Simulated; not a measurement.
# La4CuLiO8, PBE: a self-consistent calculation at fixed positions

Program: an electronic-structure code (development build), plane waves with its own PAW datasets. The cell is a slab in vacuum. It was generated, and needn't be a real material.

## Input

Lengths are in Å, energies in eV and positions fractional. Keys for the starting density, mixing and convergence are left out.

```yaml
crystal:
  lattice:
    - [7.154696, 0.0, 0.0]
    - [-2.049495, -4.792148, 0.0]
    - [0.0, 0.0, 19.88229011]
  atoms:
    - { symbol: La, position: [0.726184, 0.353885, 0.59673735] }
    - { symbol: La, position: [0.261002, 0.678388, 0.59482232] }
    - { symbol: La, position: [0.743074, 0.896619, 0.45665989] }
    - { symbol: La, position: [0.278404, 0.188775, 0.47086098] }
    - { symbol: Cu, position: [0.000977, 0.02156, 0.59328407] }
    - { symbol: Li, position: [0.030118, 0.519967, 0.45835348] }
    - { symbol: O, position: [0.986668, 0.758787, 0.53121179] }
    - { symbol: O, position: [0.984378, 0.263601, 0.40099232] }
    - { symbol: O, position: [0.000445, 0.251304, 0.53042953] }
    - { symbol: O, position: [0.017092, 0.792886, 0.40198569] }
    - { symbol: O, position: [0.348759, 0.214179, 0.59601961] }
    - { symbol: O, position: [0.625142, 0.837195, 0.59900768] }
    - { symbol: O, position: [0.368001, 0.71913, 0.47179778] }
    - { symbol: O, position: [0.629463, 0.325141, 0.46377597] }
kpoints:
  mp_grid: { grid: [3, 4, 1], shift: [0.5, 0.0, 0.0] }
magnetization:
  spin_polarized: false
scf:
  occupations: { method: fermi_dirac }
hamiltonian:
  pseudopotentials: { kind: paw }
  xc: pbe
basis:
  ecutwfc: 420
```

## Result

- Free energy: -36378.5733 eV per cell, -2598.4695 eV per atom (its zero depends on the PAW datasets)
- Energy extrapolated to zero smearing: -36378.4519 eV per cell
- Valence electrons: 114
- k-points at the start of the run: 7
- Spin: not polarised

Electrons near each atom are the smooth valence density's integral over a sphere (radii in Å: La 1.40, Cu 1.40, Li 1.40, O 0.95). The spheres may overlap, only waves up to 11 Å⁻¹ are summed, and the values aren't ionic charges.

| Atom | Electrons |
|---|---|
| La 1 | 8.18 |
| La 2 | 8.24 |
| La 3 | 8.24 |
| La 4 | 8.26 |
| Cu 5 | 19.52 |
| Li 6 | 4.63 |
| O 7 | 5.70 |
| O 8 | 5.48 |
| O 9 | 5.78 |
| O 10 | 5.41 |
| O 11 | 5.57 |
| O 12 | 5.55 |
| O 13 | 5.57 |
| O 14 | 5.55 |

Long-wave Fourier components of the smooth valence density, as the integral over the cell of the density times exp(-iG·r), in electrons:

| h k l | d, Å | Re | Im |
|---|---|---|---|
| 0 0 1 | 19.882 | -100 | 16.5 |
| 0 0 2 | 9.941 | 64.0 | -25.0 |
| 0 0 3 | 6.627 | -20.6 | 21.7 |
| 1 0 0 | 6.578 | 24.3 | -0.85 |
| 1 0 1 | 6.245 | -19.7 | 2.09 |
| 1 0 -1 | 6.245 | -21.6 | -0.13 |
| 1 0 2 | 5.486 | 9.27 | -4.75 |
| 1 0 -2 | 5.486 | 12.8 | 2.14 |
| 0 0 4 | 4.971 | -14.3 | -8.76 |
| 1 -1 0 | 4.897 | 13.9 | 3.34 |
| 0 1 0 | 4.792 | 17.1 | -3.84 |
| 1 -1 1 | 4.755 | -12.5 | 2.99 |
| 1 -1 -1 | 4.755 | -11.3 | -8.71 |
| 1 0 3 | 4.669 | 2.95 | 8.93 |

This state isn't known to be the ground state.
